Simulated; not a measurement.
# Pb2Cl2As2H2, PBE with spin-orbit coupling: a self-consistent calculation at fixed positions

Program: an electronic-structure code (development build), plane waves with its own PAW datasets. The cell is a known structure type with other elements put in, at an estimated volume. It was generated, and needn't be a real material.

## Input

Lengths are in Å, energies in eV and positions fractional. Keys for the starting density, mixing and convergence are left out.

```yaml
crystal:
  lattice:
    - [0.0, 4.276519, 0.0]
    - [5.799349, -2.13826, 0.0]
    - [-2.265103, 2.13826, -6.865105]
  atoms:
    - { symbol: Pb, position: [0.1719, 0.103, 0.7592] }
    - { symbol: Pb, position: [0.8281, 0.897, 0.2408] }
    - { symbol: Cl, position: [0.4332, 0.6754, 0.809] }
    - { symbol: Cl, position: [0.5668, 0.3246, 0.191] }
    - { symbol: As, position: [0.198, 0.805, 0.409] }
    - { symbol: As, position: [0.802, 0.195, 0.591] }
    - { symbol: H, position: [0.108, 0.626, 0.41] }
    - { symbol: H, position: [0.892, 0.374, 0.59] }
kpoints:
  mp_grid: { grid: [5, 3, 3], shift: [0.5, 0.0, 0.5] }
magnetization:
  noncollinear: true
  spin_orbit: true
scf:
  occupations: { method: methfessel_paxton, width: 0.0106 }
hamiltonian:
  pseudopotentials: { kind: paw_fr }
  xc: pbe
basis:
  ecutwfc: 420
```

## Result

- Free energy: -35782.8200 eV per cell, -4472.8525 eV per atom (its zero depends on the PAW datasets)
- Energy extrapolated to zero smearing: -35782.8200 eV per cell
- Valence electrons: 74
- k-points at the start of the run: 23
- Spin: spinor wavefunctions, with every site's spin moment under 0.01 μB

Electrons near each atom are the smooth valence density's integral over a sphere (radii in Å: Pb 1.40, Cl 1.28, As 1.40, H 0.66). The spheres may overlap, only waves up to 11 Å⁻¹ are summed, and the values aren't ionic charges.

| Atom | Electrons |
|---|---|
| Pb 1 | 12.13 |
| Pb 2 | 12.13 |
| Cl 3 | 6.12 |
| Cl 4 | 6.12 |
| As 5 | 14.87 |
| As 6 | 14.87 |
| H 7 | 1.47 |
| H 8 | 1.47 |

Long-wave Fourier components of the smooth valence density, as its integral over the cell times exp(-iG·r), in electrons:

| h k l | d, Å | Re | Im |
|---|---|---|---|
| 0 0 1 | 6.865 | -18.6 | 0.00 |
| 0 1 0 | 5.507 | 20.3 | 0.00 |
| 0 1 -1 | 5.156 | -24.6 | 0.00 |
| 1 0 0 | 3.950 | 8.83 | 0.00 |
| 1 -1 1 | 3.950 | 8.83 | 0.00 |
| 0 1 1 | 3.759 | 9.19 | 0.00 |
| 1 -1 0 | 3.717 | -2.50 | 0.00 |
| 1 0 1 | 3.717 | -2.51 | 0.00 |
| 0 1 -2 | 3.436 | 15.5 | 0.00 |
| 0 0 2 | 3.433 | -13.3 | 0.00 |
| 1 -1 2 | 3.191 | -14.3 | 0.00 |
| 1 0 -1 | 3.191 | -14.3 | 0.00 |
| 0 2 -1 | 2.887 | -13.7 | 0.00 |
| 1 1 0 | 2.866 | 22.4 | 0.00 |

This state isn't known to be the ground state.
